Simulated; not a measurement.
# Ge4Tb4Pt4, r2SCAN: a self-consistent calculation at fixed positions

Program: an electronic-structure code (development build), plane waves with its own PAW datasets. The cell is a slab in vacuum. It was generated, and needn't be a real material.

## Input

Lengths are in Å, energies in eV and positions fractional. Keys for the starting density, mixing and convergence are left out.

```yaml
crystal:
  lattice:
    - [4.289434, 0.0, 0.0]
    - [-0.032265, -7.495771, 0.0]
    - [0.0, 0.0, 18.145869]
  atoms:
    - { symbol: Ge, position: [0.220385, 0.589434, 0.270508] }
    - { symbol: Ge, position: [0.754074, 0.075021, 0.221684] }
    - { symbol: Ge, position: [0.254411, 0.914319, 0.083262] }
    - { symbol: Ge, position: [0.768992, 0.406996, 0.028701] }
    - { symbol: Tb, position: [0.214353, 0.282048, 0.149984] }
    - { symbol: Tb, position: [0.71456, 0.778381, 0.352464] }
    - { symbol: Tb, position: [0.1987, 0.168839, 0.33194] }
    - { symbol: Tb, position: [0.723632, 0.67798, 0.153148] }
    - { symbol: Pt, position: [0.267643, 0.906152, 0.233826] }
    - { symbol: Pt, position: [0.736309, 0.374407, 0.256991] }
    - { symbol: Pt, position: [0.242206, 0.59157, 0.04265] }
    - { symbol: Pt, position: [0.761364, 0.08063, 0.074562] }
kpoints:
  mp_grid: { grid: [4, 3, 1], shift: [0.0, 0.0, 0.0] }
magnetization:
  spin_polarized: false
scf:
  occupations: { method: methfessel_paxton, width: 0.2104 }
hamiltonian:
  pseudopotentials: { kind: paw }
  xc: r2scan
basis:
  ecutwfc: 500
```

## Result

- Free energy: -107170.7474 eV per cell, -8930.8956 eV per atom (its zero depends on the PAW datasets)
- Energy extrapolated to zero smearing: -107170.7704 eV per cell
- Valence electrons: 204
- k-points at the start of the run: 7
- Spin: not polarised

Electrons near each atom are the smooth valence density's integral over a sphere (radii in Å: Ge 1.40, Tb 1.40, Pt 1.40). The spheres may overlap, only waves up to 11 Å⁻¹ are summed, and the values aren't ionic charges.

| Atom | Electrons |
|---|---|
| Ge 1 | 13.18 |
| Ge 2 | 13.49 |
| Ge 3 | 13.15 |
| Ge 4 | 12.91 |
| Tb 5 | 16.92 |
| Tb 6 | 16.77 |
| Tb 7 | 16.90 |
| Tb 8 | 16.86 |
| Pt 9 | 17.33 |
| Pt 10 | 17.22 |
| Pt 11 | 17.04 |
| Pt 12 | 17.14 |

Long-wave Fourier components of the smooth valence density, as its integral over the cell times exp(-iG·r), in electrons:

| h k l | d, Å | Re | Im |
|---|---|---|---|
| 0 0 1 | 18.146 | 61.6 | -146 |
| 0 0 2 | 9.073 | -41.0 | -43.0 |
| 0 1 0 | 7.496 | 4.10 | -0.56 |
| 0 1 1 | 6.928 | -9.38 | -13.6 |
| 0 1 -1 | 6.928 | -7.09 | 5.64 |
| 0 0 3 | 6.049 | 20.4 | -6.88 |
| 0 1 2 | 5.779 | -15.0 | 2.75 |
| 0 1 -2 | 5.779 | -6.57 | 4.46 |
| 0 1 3 | 4.707 | -2.77 | -3.91 |
| 0 1 -3 | 4.707 | -17.0 | 7.60 |
| 0 0 4 | 4.537 | 9.22 | -42.1 |
| 1 0 0 | 4.289 | 4.62 | 0.45 |
| 1 0 1 | 4.174 | 1.07 | -2.54 |
| 1 0 -1 | 4.174 | 3.82 | 2.32 |

This state isn't known to be the ground state.
